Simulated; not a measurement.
# TiF2CuO2Ca2Cl2, r2SCAN: a self-consistent calculation at fixed positions

Program: an electronic-structure code (development build), plane waves with its own PAW datasets. The cell is a stack of two films. It was generated, and needn't be a real material.

## Input

Lengths are in Å, energies in eV and positions fractional. Keys for the starting density, mixing and convergence are left out.

```yaml
crystal:
  lattice:
    - [3.678162, 0.060737, 0.036113]
    - [-0.060737, -3.657608, -0.011769]
    - [0.10441, 0.034028, 10.512883]
  atoms:
    - { symbol: Ti, position: [0.291145, 0.578686, 0.058962], spin: 1.0 }
    - { symbol: F, position: [0.78212, 0.553282, 0.173255] }
    - { symbol: F, position: [0.298458, 0.058105, 0.165062] }
    - { symbol: Cu, position: [0.934805, 0.186368, 0.594257], spin: -1.0 }
    - { symbol: O, position: [0.952438, 0.727789, 0.595391] }
    - { symbol: O, position: [0.436875, 0.239446, 0.596724] }
    - { symbol: Ca, position: [0.465438, 0.709728, 0.747578] }
    - { symbol: Ca, position: [0.454203, 0.720338, 0.455086] }
    - { symbol: Cl, position: [0.956199, 0.221157, 0.328017] }
    - { symbol: Cl, position: [0.948333, 0.206338, 0.85797] }
kpoints:
  mp_grid: { grid: [5, 5, 2], shift: [0.5, 0.5, 0.0] }
magnetization:
  spin_polarized: true
scf:
  occupations: { method: gaussian, width: 0.0512 }
hamiltonian:
  pseudopotentials: { kind: paw }
  xc: r2scan
basis:
  ecutwfc: 500
```

## Result

- Free energy: -17711.7527 eV per cell, -1771.1753 eV per atom (its zero depends on the PAW datasets)
- Energy extrapolated to zero smearing: -17711.7517 eV per cell
- Valence electrons: 91
- k-points at the start of the run: 26
- Spin: collinear
- Total spin moment of the cell: about 1.7 μB

Electrons near each atom are the smooth valence density's integral over a sphere (radii in Å: Ti 1.40, F 0.96, Cu 1.40, O 0.95, Ca 1.40, Cl 1.28). The spheres may overlap, only waves up to 11 Å⁻¹ are summed, and the values aren't ionic charges. The spin moments are the program's own, from other spheres that don't overlap.

| Atom | Electrons | Spin moment, μB |
|---|---|---|
| Ti 1 | 10.64 | 1.17 |
| F 2 | 6.72 | -0.01 |
| F 3 | 6.73 | -0.01 |
| Cu 4 | 20.24 | -0.18 |
| O 5 | 5.89 | -0.03 |
| O 6 | 5.83 | -0.03 |
| Ca 7 | 8.63 | 0.03 |
| Ca 8 | 8.60 | 0.00 |
| Cl 9 | 6.34 | -0.02 |
| Cl 10 | 6.30 | 0.04 |

Long-wave Fourier components of the smooth valence density, as its integral over the cell times exp(-iG·r), in electrons:

| h k l | d, Å | Re | Im |
|---|---|---|---|
| 0 0 1 | 10.511 | -16.0 | 6.80 |
| 0 0 2 | 5.256 | 5.19 | -29.9 |
| 1 0 0 | 3.676 | 7.67 | -2.64 |
| 0 1 0 | 3.656 | -2.38 | -6.61 |
| 0 0 3 | 3.504 | -6.10 | 9.08 |
| 1 0 1 | 3.491 | -12.5 | -5.98 |
| 0 1 -1 | 3.459 | -13.8 | 3.81 |
| 1 0 -1 | 3.449 | -2.96 | -14.2 |
| 0 1 1 | 3.447 | -5.18 | 13.3 |
| 1 0 2 | 3.041 | 1.19 | -11.8 |
| 0 1 -2 | 3.010 | 4.52 | -0.69 |
| 0 1 2 | 2.993 | -9.15 | -0.56 |
| 1 0 -2 | 2.985 | 3.20 | 2.60 |
| 1 -1 0 | 2.636 | 0.56 | 17.7 |

This state isn't known to be the ground state.
